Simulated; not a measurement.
# Cr2Si2Lu, HSE06: a self-consistent calculation at fixed positions

Program: an electronic-structure code (development build), plane waves with its own PAW datasets. The cell is a known structure type with other elements put in, at an estimated volume. It was generated, and needn't be a real material.

## Input

Lengths are in Å, energies in eV and positions fractional. Keys for the starting density, mixing and convergence are left out.

```yaml
crystal:
  lattice:
    - [0.0, 4.024801, 0.0]
    - [4.024801, 0.0, 0.0]
    - [2.012401, 2.012401, -4.847676]
  atoms:
    - { symbol: Cr, position: [0.75, 0.25, 0.5] }
    - { symbol: Cr, position: [0.25, 0.75, 0.5] }
    - { symbol: Si, position: [0.375, 0.375, 0.25] }
    - { symbol: Si, position: [0.625, 0.625, 0.75] }
    - { symbol: Lu, position: [0.0, 0.0, 0.0] }
kpoints:
  mp_grid: { grid: [3, 3, 3], shift: [0, 0, 0] }
magnetization:
  spin_polarized: false
scf:
  occupations: { method: fermi_dirac, width: 0.0785 }
hamiltonian:
  pseudopotentials: { kind: paw }
  xc: hse06
basis:
  ecutwfc: 420
```

## Result

The hybrid ran on the mesh above. Its free energy and density were then corrected to a 5×5×4 mesh, by adding the change that a PBE run showed between the two meshes.

- Free energy: -22757.4275 eV per cell, -4551.4855 eV per atom (its zero depends on the PAW datasets)
- Valence electrons: 61
- k-points at the start of the run: 6
- Spin: not polarised

Electrons near each atom are the smooth valence density's integral over a sphere (radii in Å: Cr 1.40, Si 1.40, Lu 1.40). The spheres may overlap, only waves up to 11 Å⁻¹ are summed, and the values aren't ionic charges.

| Atom | Electrons |
|---|---|
| Cr 1 | 13.77 |
| Cr 2 | 13.77 |
| Si 3 | 3.94 |
| Si 4 | 3.94 |
| Lu 5 | 22.78 |

Long-wave Fourier components of the smooth valence density, as its integral over the cell times exp(-iG·r), in electrons:

| h k l | d, Å | Re | Im |
|---|---|---|---|
| 0 0 1 | 4.848 | -2.63 | 0.00 |
| 0 1 0 | 3.717 | 16.6 | 0.00 |
| 1 0 0 | 3.717 | 16.6 | 0.00 |
| 0 1 1 | 3.717 | 16.6 | 0.00 |
| 1 0 1 | 3.717 | 16.6 | 0.00 |
| 1 1 1 | 2.846 | 0.38 | 0.00 |
| 1 -1 0 | 2.846 | 0.38 | 0.00 |
| 0 1 -1 | 2.520 | 16.1 | 0.00 |
| 1 0 -1 | 2.520 | 16.1 | 0.00 |
| 0 1 2 | 2.520 | 16.1 | 0.00 |
| 1 0 2 | 2.520 | 16.1 | 0.00 |
| 1 1 0 | 2.454 | 31.0 | 0.00 |
| 1 1 2 | 2.454 | 31.0 | 0.00 |
| 1 -1 1 | 2.454 | 31.0 | 0.00 |

This state isn't known to be the ground state.
